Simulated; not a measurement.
# Cs2Cd2Cl6, a composed functional: a self-consistent calculation at fixed positions

Program: an electronic-structure code (development build), plane waves with its own PAW datasets. The cell is strained, with displaced atoms. It was generated, and needn't be a real material.

## Input

Lengths are in Å, energies in eV and positions fractional. Keys for the starting density, mixing and convergence are left out.

```yaml
crystal:
  lattice:
    - [5.322645, -0.018665, -5.262811]
    - [0.057579, 5.236505, 0.076244]
    - [5.374075, 0.133823, 5.314241]
  atoms:
    - { symbol: Cs, position: [0.012158, 0.996456, 0.010568] }
    - { symbol: Cs, position: [0.497303, 0.027638, 0.50596] }
    - { symbol: Cd, position: [0.983106, 0.487827, 0.511298] }
    - { symbol: Cd, position: [0.497706, 0.47584, 0.010961] }
    - { symbol: Cl, position: [0.236358, 0.477746, 0.749332] }
    - { symbol: Cl, position: [0.743138, 0.499462, 0.250435] }
    - { symbol: Cl, position: [0.981742, 0.001816, 0.500749] }
    - { symbol: Cl, position: [0.530383, 0.001841, 0.005689] }
    - { symbol: Cl, position: [0.251323, 0.496032, 0.24299] }
    - { symbol: Cl, position: [0.743746, 0.464436, 0.744775] }
kpoints:
  mp_grid: { grid: [3, 4, 3], shift: [0.5, 0.5, 0.5] }
magnetization:
  spin_polarized: false
scf:
  occupations: { method: fermi_dirac }
  lower_state_search: "off"
hamiltonian:
  pseudopotentials: { kind: paw }
  xc: { exchange: r2scan, correlation: pbe }
basis:
  ecutwfc: 500
```

## Result

- Free energy: -34426.4475 eV per cell, -3442.6448 eV per atom (its zero depends on the PAW datasets)
- Energy extrapolated to zero smearing: -34426.4475 eV per cell
- Valence electrons: 100
- k-points at the start of the run: 18
- Spin: not polarised

Electrons near each atom are the smooth valence density's integral over a sphere (radii in Å: Cs 1.40, Cd 1.40, Cl 1.28). The spheres may overlap, only waves up to 11 Å⁻¹ are summed, and the values aren't ionic charges.

| Atom | Electrons |
|---|---|
| Cs 1 | 6.69 |
| Cs 2 | 6.69 |
| Cd 3 | 18.53 |
| Cd 4 | 18.53 |
| Cl 5 | 6.25 |
| Cl 6 | 6.27 |
| Cl 7 | 6.27 |
| Cl 8 | 6.28 |
| Cl 9 | 6.26 |
| Cl 10 | 6.28 |

Long-wave Fourier components of the smooth valence density, as its integral over the cell times exp(-iG·r), in electrons:

| h k l | d, Å | Re | Im |
|---|---|---|---|
| 0 0 1 | 7.554 | 0.01 | -0.37 |
| 1 0 0 | 7.485 | -0.08 | 2.96 |
| 1 0 1 | 5.347 | -33.5 | 0.14 |
| 1 0 -1 | 5.287 | -33.1 | -4.99 |
| 0 1 0 | 5.234 | -33.1 | -7.16 |
| 0 1 1 | 4.376 | 1.86 | -0.35 |
| 1 -1 0 | 4.300 | -0.32 | -2.48 |
| 1 1 0 | 4.279 | 0.51 | 1.87 |
| 0 1 -1 | 4.232 | -1.48 | -0.02 |
| 1 1 1 | 3.781 | 29.5 | 2.82 |
| 0 0 2 | 3.777 | 29.4 | -6.28 |
| 1 -1 -1 | 3.774 | 29.7 | 2.67 |
| 2 0 0 | 3.742 | 28.8 | 1.01 |
| 1 -1 1 | 3.701 | 29.1 | -3.94 |

This state isn't known to be the ground state.
